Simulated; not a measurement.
# Cu2Se4SnZn, a composed functional: a self-consistent calculation at fixed positions

Program: an electronic-structure code (development build), plane waves with its own PAW datasets. The cell is a crystal's, with a point defect. It was generated, and needn't be a real material.

## Input

Lengths are in Å, energies in eV and positions fractional. Keys for the starting density, mixing and convergence are left out.

```yaml
crystal:
  lattice:
    - [-0.078513, 5.597148, 0.023393]
    - [5.600946, -0.078513, -0.028925]
    - [2.790091, 2.735965, -5.686265]
  atoms:
    - { symbol: Cu, position: [0.998834, 0.99268, 0.004598] }
    - { symbol: Cu, position: [0.723892, 0.262668, 0.487538] }
    - { symbol: Se, position: [0.22557, 0.711352, 0.518567] }
    - { symbol: Sn, position: [0.496095, 0.477014, 0.021818] }
    - { symbol: Se, position: [0.382126, 0.871821, 0.731971] }
    - { symbol: Se, position: [0.083336, 0.08947, 0.263058] }
    - { symbol: Zn, position: [0.899276, 0.390595, 0.729629] }
    - { symbol: Se, position: [0.60707, 0.61016, 0.250993] }
kpoints:
  mp_grid: { grid: [4, 4, 3], shift: [0.5, 0.0, 0.5] }
magnetization:
  spin_polarized: false
scf:
  occupations: { method: methfessel_paxton, width: 0.062 }
  lower_state_search: "off"
hamiltonian:
  pseudopotentials: { kind: paw }
  xc:
    exchange: { pbe: { weight: 1.0, kappa: 1.172, mu: 0.2031 } }
    correlation: lda
basis:
  ecutwfc: 420
```

## Result

- Free energy: -44731.3361 eV per cell, -5591.4170 eV per atom (its zero depends on the PAW datasets)
- Energy extrapolated to zero smearing: -44731.3356 eV per cell
- Valence electrons: 128
- k-points at the start of the run: 24
- Spin: not polarised

Electrons near each atom are the smooth valence density's integral over a sphere (radii in Å: Cu 1.40, Se 1.40, Sn 1.40, Zn 1.40). The spheres may overlap, only waves up to 11 Å⁻¹ are summed, and the values aren't ionic charges.

| Atom | Electrons |
|---|---|
| Cu 1 | 18.55 |
| Cu 2 | 18.64 |
| Se 3 | 15.39 |
| Sn 4 | 12.52 |
| Se 5 | 15.15 |
| Se 6 | 15.21 |
| Zn 7 | 11.68 |
| Se 8 | 15.40 |

Long-wave Fourier components of the smooth valence density, as its integral over the cell times exp(-iG·r), in electrons:

| h k l | d, Å | Re | Im |
|---|---|---|---|
| 0 0 1 | 5.683 | -6.59 | -5.35 |
| 0 1 1 | 5.043 | 4.95 | 4.48 |
| 1 0 0 | 5.036 | 4.70 | 1.86 |
| 1 0 1 | 5.004 | 13.6 | -4.20 |
| 0 1 0 | 5.003 | 3.98 | 0.02 |
| 1 -1 0 | 4.014 | 0.85 | -2.54 |
| 1 1 1 | 3.904 | -3.91 | -12.8 |
| 1 -1 -1 | 3.299 | 52.4 | 45.8 |
| 1 -1 1 | 3.259 | 49.9 | -44.0 |
| 1 1 2 | 3.220 | 41.3 | 46.4 |
| 1 1 0 | 3.216 | 54.1 | -33.2 |
| 0 1 2 | 3.153 | 7.05 | -5.26 |
| 1 0 -1 | 3.149 | 0.29 | -2.00 |
| 1 0 2 | 3.126 | 2.04 | 6.81 |

This state isn't known to be the ground state.
